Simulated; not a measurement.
# LaH2TiO3Eu, a composed functional: a self-consistent calculation at fixed positions

Program: an electronic-structure code (development build), plane waves with its own PAW datasets. The cell is a stack of two films. It was generated, and needn't be a real material.

## Input

Lengths are in Å, energies in eV and positions fractional. Keys for the starting density, mixing and convergence are left out.

```yaml
crystal:
  lattice:
    - [4.070366, 0.071554, -0.063165]
    - [-0.071554, -3.965685, 0.006284]
    - [-0.120809, -0.012019, 7.977518]
  atoms:
    - { symbol: La, position: [0.543386, 0.243444, 0.30058] }
    - { symbol: H, position: [0.566235, 0.753721, 0.086169] }
    - { symbol: H, position: [0.046608, 0.263175, 0.07035] }
    - { symbol: Ti, position: [0.805844, 0.347215, 0.571703] }
    - { symbol: O, position: [0.825499, 0.339246, 0.779075] }
    - { symbol: O, position: [0.842361, 0.941421, 0.5426] }
    - { symbol: O, position: [0.292361, 0.34797, 0.519905] }
    - { symbol: Eu, position: [0.421517, 0.839199, 0.804133] }
kpoints:
  mp_grid: { grid: [5, 5, 3], shift: [0.5, 0.5, 0.5] }
magnetization:
  spin_polarized: false
scf:
  occupations: { method: methfessel_paxton, width: 0.2199 }
  lower_state_search: "off"
hamiltonian:
  pseudopotentials: { kind: paw }
  xc: { exchange: { slater: 0.61, rpw86: 0.39 }, correlation: pbe }
basis:
  ecutwfc: 420
```

## Result

- Free energy: -18913.9321 eV per cell, -2364.2415 eV per atom (its zero depends on the PAW datasets)
- Energy extrapolated to zero smearing: -18913.8451 eV per cell
- Valence electrons: 60
- k-points at the start of the run: 38
- Spin: not polarised

Electrons near each atom are the smooth valence density's integral over a sphere (radii in Å: La 1.40, H 0.66, Ti 1.40, O 0.95, Eu 1.40). The spheres may overlap, only waves up to 11 Å⁻¹ are summed, and the values aren't ionic charges.

| Atom | Electrons |
|---|---|
| La 1 | 8.46 |
| H 2 | 0.59 |
| H 3 | 0.53 |
| Ti 4 | 13.39 |
| O 5 | 5.73 |
| O 6 | 5.78 |
| O 7 | 5.71 |
| Eu 8 | 14.66 |

Long-wave Fourier components of the smooth valence density, as its integral over the cell times exp(-iG·r), in electrons:

| h k l | d, Å | Re | Im |
|---|---|---|---|
| 0 0 1 | 7.975 | -16.1 | 17.4 |
| 1 0 0 | 4.067 | -9.54 | 8.36 |
| 0 0 2 | 3.987 | -2.83 | 0.46 |
| 0 1 0 | 3.964 | 0.56 | -9.72 |
| 1 0 -1 | 3.669 | -3.20 | -7.31 |
| 1 0 1 | 3.579 | -6.83 | -7.98 |
| 0 1 1 | 3.553 | -2.57 | 13.9 |
| 0 1 -1 | 3.546 | 10.5 | 10.7 |
| 1 0 -2 | 2.892 | 3.16 | 11.7 |
| 1 -1 0 | 2.890 | -12.5 | 4.23 |
| 0 1 2 | 2.814 | -8.98 | -1.51 |
| 0 1 -2 | 2.808 | 2.60 | -9.44 |
| 1 0 2 | 2.805 | 16.3 | -7.07 |
| 1 1 0 | 2.789 | 4.03 | -8.67 |

This state isn't known to be the ground state.
